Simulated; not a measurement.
# Fe2O2Cl2, r2SCAN: a self-consistent calculation at fixed positions

Program: an electronic-structure code (development build), plane waves with its own PAW datasets. The cell matches entry 9009191 of the Crystallography Open Database, at 0.995 times its volume per atom.

## Input

Lengths are in Å, energies in eV and positions fractional. Keys for the starting density, mixing and convergence are left out.

```yaml
crystal:
  lattice:
    - [3.74316149, 0.0, 0.0]
    - [0.0, 3.29398211, 0.0]
    - [0.0, 0.0, 7.63604944]
  atoms:
    - { symbol: Fe, position: [0.0, 0.5, 0.097] }
    - { symbol: Fe, position: [0.5, 0.0, 0.903] }
    - { symbol: O, position: [0.0, 0.0, 0.917] }
    - { symbol: O, position: [0.5, 0.5, 0.083] }
    - { symbol: Cl, position: [0.0, 0.0, 0.305] }
    - { symbol: Cl, position: [0.5, 0.5, 0.695] }
kpoints:
  mp_grid: { grid: [5, 6, 3], shift: [0.0, 0.0, 0.0] }
magnetization:
  spin_polarized: true
scf:
  occupations: { method: fermi_dirac }
hamiltonian:
  pseudopotentials: { kind: paw }
  xc: r2scan
basis:
  ecutwfc: 500
```

## Result

- Free energy: -12278.0781 eV per cell, -2046.3463 eV per atom (its zero depends on the PAW datasets)
- Energy extrapolated to zero smearing: -12278.0349 eV per cell
- Valence electrons: 58
- k-points at the start of the run: 46 (the crystal's symmetry wasn't imposed)
- Spin: collinear
- Total spin moment of the cell: about -9.4 μB

Electrons near each atom are the smooth valence density's integral over a sphere (radii in Å: Fe 1.40, O 0.95, Cl 1.28). The spheres may overlap, only waves up to 11 Å⁻¹ are summed, and the values aren't ionic charges. The spin moments are the program's own, from other spheres that don't overlap.

| Atom | Electrons | Spin moment, μB |
|---|---|---|
| Fe 1 | 16.04 | -3.61 |
| Fe 2 | 16.04 | -3.61 |
| O 3 | 5.79 | -0.40 |
| O 4 | 5.79 | -0.40 |
| Cl 5 | 6.31 | -0.23 |
| Cl 6 | 6.31 | -0.23 |

Long-wave Fourier components of the smooth valence density, as its integral over the cell times exp(-iG·r), in electrons:

| h k l | d, Å | Re | Im |
|---|---|---|---|
| 0 0 1 | 7.636 | 30.0 | 0.00 |
| 0 0 2 | 3.818 | 6.54 | 0.00 |
| 1 0 1 | 3.361 | 0.00 | -16.3 |
| 1 0 -1 | 3.361 | 0.00 | 16.3 |
| 0 1 1 | 3.025 | 0.00 | 10.6 |
| 0 1 -1 | 3.025 | 0.00 | -10.6 |
| 1 0 2 | 2.673 | 0.00 | -8.95 |
| 1 0 -2 | 2.673 | 0.00 | 8.95 |
| 0 0 3 | 2.545 | -0.64 | 0.00 |
| 0 1 2 | 2.494 | 0.00 | 28.7 |
| 0 1 -2 | 2.494 | 0.00 | -28.7 |
| 1 1 0 | 2.473 | -7.08 | 0.00 |
| 1 -1 0 | 2.473 | -7.08 | 0.00 |
| 1 1 1 | 2.353 | -10.8 | 0.00 |

This state isn't known to be the ground state.
